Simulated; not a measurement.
# Ge2O6Li4, PBE: a self-consistent calculation at fixed positions

Program: an electronic-structure code (development build), plane waves with its own PAW datasets. The cell is strained, with displaced atoms. It was generated, and needn't be a real material.

## Input

Lengths are in Å, energies in eV and positions fractional. Keys for the starting density, mixing and convergence are left out.

```yaml
crystal:
  lattice:
    - [-0.04793, 5.420283, -0.046497]
    - [4.776719, -2.752265, 0.053143]
    - [-0.030055, 0.041085, -4.815025]
  atoms:
    - { symbol: Ge, position: [0.176182, 0.998971, 0.502921] }
    - { symbol: Ge, position: [0.819982, 0.003167, 0.005123] }
    - { symbol: O, position: [0.135937, 0.996988, 0.13522] }
    - { symbol: O, position: [0.869697, 0.004263, 0.624918] }
    - { symbol: Li, position: [0.511194, 0.344543, 0.986894] }
    - { symbol: Li, position: [0.47117, 0.647951, 0.484488] }
    - { symbol: Li, position: [0.168766, 0.645025, 0.982635] }
    - { symbol: Li, position: [0.827, 0.346211, 0.483135] }
    - { symbol: O, position: [0.474736, 0.309538, 0.593504] }
    - { symbol: O, position: [0.533156, 0.701647, 0.09655] }
    - { symbol: O, position: [0.158892, 0.6942, 0.596829] }
    - { symbol: O, position: [0.830176, 0.303919, 0.095562] }
kpoints:
  mp_grid: { grid: [4, 4, 4], shift: [0.5, 0.0, 0.0] }
magnetization:
  spin_polarized: false
scf:
  occupations: { method: fermi_dirac }
  lower_state_search: "off"
hamiltonian:
  pseudopotentials: { kind: paw }
  xc: pbe
basis:
  ecutwfc: 420
```

## Result

- Free energy: -12821.7497 eV per cell, -1068.4791 eV per atom (its zero depends on the PAW datasets)
- Energy extrapolated to zero smearing: -12821.7497 eV per cell
- Valence electrons: 76
- k-points at the start of the run: 32
- Spin: not polarised

Electrons near each atom are the smooth valence density's integral over a sphere (radii in Å: Ge 1.40, O 0.95, Li 1.40). The spheres may overlap, only waves up to 11 Å⁻¹ are summed, and the values aren't ionic charges.

| Atom | Electrons |
|---|---|
| Ge 1 | 15.28 |
| Ge 2 | 15.19 |
| O 3 | 5.80 |
| O 4 | 5.81 |
| Li 5 | 3.67 |
| Li 6 | 3.72 |
| Li 7 | 3.74 |
| Li 8 | 3.84 |
| O 9 | 5.81 |
| O 10 | 5.85 |
| O 11 | 5.82 |
| O 12 | 5.83 |

Long-wave Fourier components of the smooth valence density, as the integral over the cell of the density times exp(-iG·r), in electrons:

| h k l | d, Å | Re | Im |
|---|---|---|---|
| 0 0 1 | 4.814 | -0.31 | -0.47 |
| 0 1 0 | 4.752 | 21.0 | -0.23 |
| 1 -1 0 | 4.744 | 9.09 | -0.06 |
| 1 0 0 | 4.672 | 9.65 | 0.23 |
| 1 -1 1 | 3.415 | 0.66 | 18.8 |
| 0 1 -1 | 3.403 | 0.03 | 0.46 |
| 1 0 1 | 3.367 | 0.79 | 18.7 |
| 0 1 1 | 3.361 | 0.14 | -0.64 |
| 1 -1 -1 | 3.344 | -1.86 | 18.8 |
| 1 0 -1 | 3.339 | -1.95 | 18.3 |
| 1 -2 0 | 2.756 | 24.0 | 0.33 |
| 1 1 0 | 2.714 | 24.6 | 0.29 |
| 2 -1 0 | 2.709 | -26.2 | -0.70 |
| 1 -2 1 | 2.412 | -12.1 | 5.17 |

This state isn't known to be the ground state.
